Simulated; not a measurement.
# BaAg5, r2SCAN: a self-consistent calculation at fixed positions

Program: an electronic-structure code (development build), plane waves with its own PAW datasets. The cell matches entry 1509908 of the Crystallography Open Database, at 0.983 times its volume per atom.

## Input

Lengths are in Å, energies in eV and positions fractional. Keys for the starting density, mixing and convergence are left out.

```yaml
crystal:
  lattice:
    - [5.770268, 0.0, 0.0]
    - [-2.885134, 4.997203, 0.0]
    - [0.0, 0.0, 4.585986]
  atoms:
    - { symbol: Ba, position: [0.0, 0.0, 0.0] }
    - { symbol: Ag, position: [0.3333, 0.6667, 0.0] }
    - { symbol: Ag, position: [0.6666, 0.3333, 0.0] }
    - { symbol: Ag, position: [0.5, 0.0, 0.5] }
    - { symbol: Ag, position: [0.5, 0.5, 0.5] }
    - { symbol: Ag, position: [0.0, 0.5, 0.5] }
kpoints:
  mp_grid: { grid: [4, 4, 4], shift: [0.0, 0.0, 0.0] }
magnetization:
  spin_polarized: false
scf:
  occupations: { method: fermi_dirac }
  lower_state_search: "off"
hamiltonian:
  pseudopotentials: { kind: paw }
  xc: r2scan
basis:
  ecutwfc: 500
```

## Result

- Free energy: -43985.1803 eV per cell, -7330.8634 eV per atom (its zero depends on the PAW datasets)
- Energy extrapolated to zero smearing: -43985.1312 eV per cell
- Valence electrons: 105
- k-points at the start of the run: 21
- Spin: not polarised

Electrons near each atom are the smooth valence density's integral over a sphere (radii in Å: Ba 1.40, Ag 1.40). The spheres may overlap, only waves up to 11 Å⁻¹ are summed, and the values aren't ionic charges.

| Atom | Electrons |
|---|---|
| Ba 1 | 7.37 |
| Ag 2 | 18.14 |
| Ag 3 | 18.14 |
| Ag 4 | 18.11 |
| Ag 5 | 18.11 |
| Ag 6 | 18.11 |

Long-wave Fourier components of the smooth valence density, as its integral over the cell times exp(-iG·r), in electrons:

| h k l | d, Å | Re | Im |
|---|---|---|---|
| 0 1 0 | 4.997 | -26.1 | 0.00 |
| 1 0 0 | 4.997 | -26.1 | -0.01 |
| 1 -1 0 | 4.997 | -26.1 | -0.01 |
| 0 0 1 | 4.586 | -9.74 | 0.00 |
| 0 1 1 | 3.379 | 4.18 | 0.00 |
| 0 1 -1 | 3.379 | 4.18 | 0.00 |
| 1 0 1 | 3.379 | 4.17 | 0.00 |
| 1 0 -1 | 3.379 | 4.17 | 0.00 |
| 1 -1 1 | 3.379 | 4.17 | 0.00 |
| 1 -1 -1 | 3.379 | 4.17 | 0.00 |
| 1 1 0 | 2.885 | 15.4 | 0.01 |
| 1 -2 0 | 2.885 | 15.4 | 0.01 |
| 2 -1 0 | 2.885 | 15.4 | 0.02 |
| 0 2 0 | 2.499 | 23.9 | 0.00 |

This state isn't known to be the ground state.
